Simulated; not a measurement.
# Mn4Ge2O8, PBE +U: a self-consistent calculation at fixed positions

Program: an electronic-structure code (development build), plane waves with its own PAW datasets. The cell is strained, with displaced atoms. It was generated, and needn't be a real material.

## Input

Lengths are in Å, energies in eV and positions fractional. Keys for the starting density, mixing and convergence are left out.

```yaml
crystal:
  lattice:
    - [5.146093, -0.028475, -0.023312]
    - [-0.050186, 9.240201, 0.046501]
    - [-0.013087, 0.014812, 2.964884]
  atoms:
    - { symbol: Mn, position: [0.03908, 0.322528, 0.496666] }
    - { symbol: Mn, position: [0.969841, 0.69687, 0.517684] }
    - { symbol: Mn, position: [0.585469, 0.169633, 0.434005] }
    - { symbol: Mn, position: [0.424829, 0.83838, 0.558081] }
    - { symbol: Ge, position: [0.024463, 0.00171, 0.061965] }
    - { symbol: Ge, position: [0.52674, 0.523166, 0.011462] }
    - { symbol: O, position: [0.251355, 0.032019, 0.47444] }
    - { symbol: O, position: [0.765636, 0.958581, 0.612552] }
    - { symbol: O, position: [0.753682, 0.450488, 0.525707] }
    - { symbol: O, position: [0.28607, 0.54792, 0.526886] }
    - { symbol: O, position: [0.389688, 0.302369, 0.987706] }
    - { symbol: O, position: [0.631692, 0.670804, 0.97525] }
    - { symbol: O, position: [0.885687, 0.199877, 0.097724] }
    - { symbol: O, position: [0.155286, 0.816848, 0.013841] }
kpoints:
  mp_grid: { grid: [4, 2, 6], shift: [0.5, 0.0, 0.5] }
magnetization:
  spin_polarized: true
scf:
  occupations: { method: fermi_dirac }
hamiltonian:
  pseudopotentials: { kind: paw }
  xc: pbe
  hubbard:
    projectors: all-electron-ortho-atomic
    sites: [{ species: Mn, l: d, u_eff: 4.59 }]
basis:
  ecutwfc: 420
```

## Result

- Free energy: -28715.7506 eV per cell, -2051.1250 eV per atom (its zero depends on the PAW datasets)
- Energy extrapolated to zero smearing: -28715.7492 eV per cell
- Valence electrons: 136
- k-points at the start of the run: 24
- Spin: collinear
- Total spin moment of the cell: about 0.0 μB

Electrons near each atom are the smooth valence density's integral over a sphere (radii in Å: Mn 1.40, Ge 1.40, O 0.95). The spheres may overlap, only waves up to 11 Å⁻¹ are summed, and the values aren't ionic charges. The spin moments are the program's own, from other spheres that don't overlap.

| Atom | Electrons | Spin moment, μB |
|---|---|---|
| Mn 1 | 14.76 | -3.71 |
| Mn 2 | 14.25 | -4.10 |
| Mn 3 | 14.60 | 3.79 |
| Mn 4 | 14.59 | 3.93 |
| Ge 5 | 14.45 | 0.00 |
| Ge 6 | 15.41 | 0.00 |
| O 7 | 5.90 | 0.04 |
| O 8 | 5.74 | 0.02 |
| O 9 | 5.78 | -0.03 |
| O 10 | 5.76 | -0.03 |
| O 11 | 5.67 | 0.02 |
| O 12 | 6.13 | -0.01 |
| O 13 | 5.88 | 0.01 |
| O 14 | 5.89 | 0.01 |

Long-wave Fourier components of the smooth valence density, as its integral over the cell times exp(-iG·r), in electrons:

| h k l | d, Å | Re | Im |
|---|---|---|---|
| 0 1 0 | 9.239 | 3.21 | 1.61 |
| 1 0 0 | 5.146 | 1.18 | -0.10 |
| 0 2 0 | 4.620 | -3.98 | -0.48 |
| 1 -1 0 | 4.516 | 2.66 | -2.93 |
| 1 1 0 | 4.475 | 15.7 | -6.32 |
| 1 -2 0 | 3.456 | -18.9 | -5.23 |
| 1 2 0 | 3.419 | 7.61 | 4.68 |
| 0 3 0 | 3.080 | 0.85 | 5.86 |
| 0 0 1 | 2.965 | -21.0 | -2.06 |
| 0 1 1 | 2.831 | -13.0 | -2.66 |
| 0 1 -1 | 2.815 | 8.84 | 5.09 |
| 1 -3 0 | 2.655 | 39.6 | 6.78 |
| 1 3 0 | 2.630 | 41.9 | -11.9 |
| 1 0 -1 | 2.579 | -4.76 | 4.52 |

This state isn't known to be the ground state.
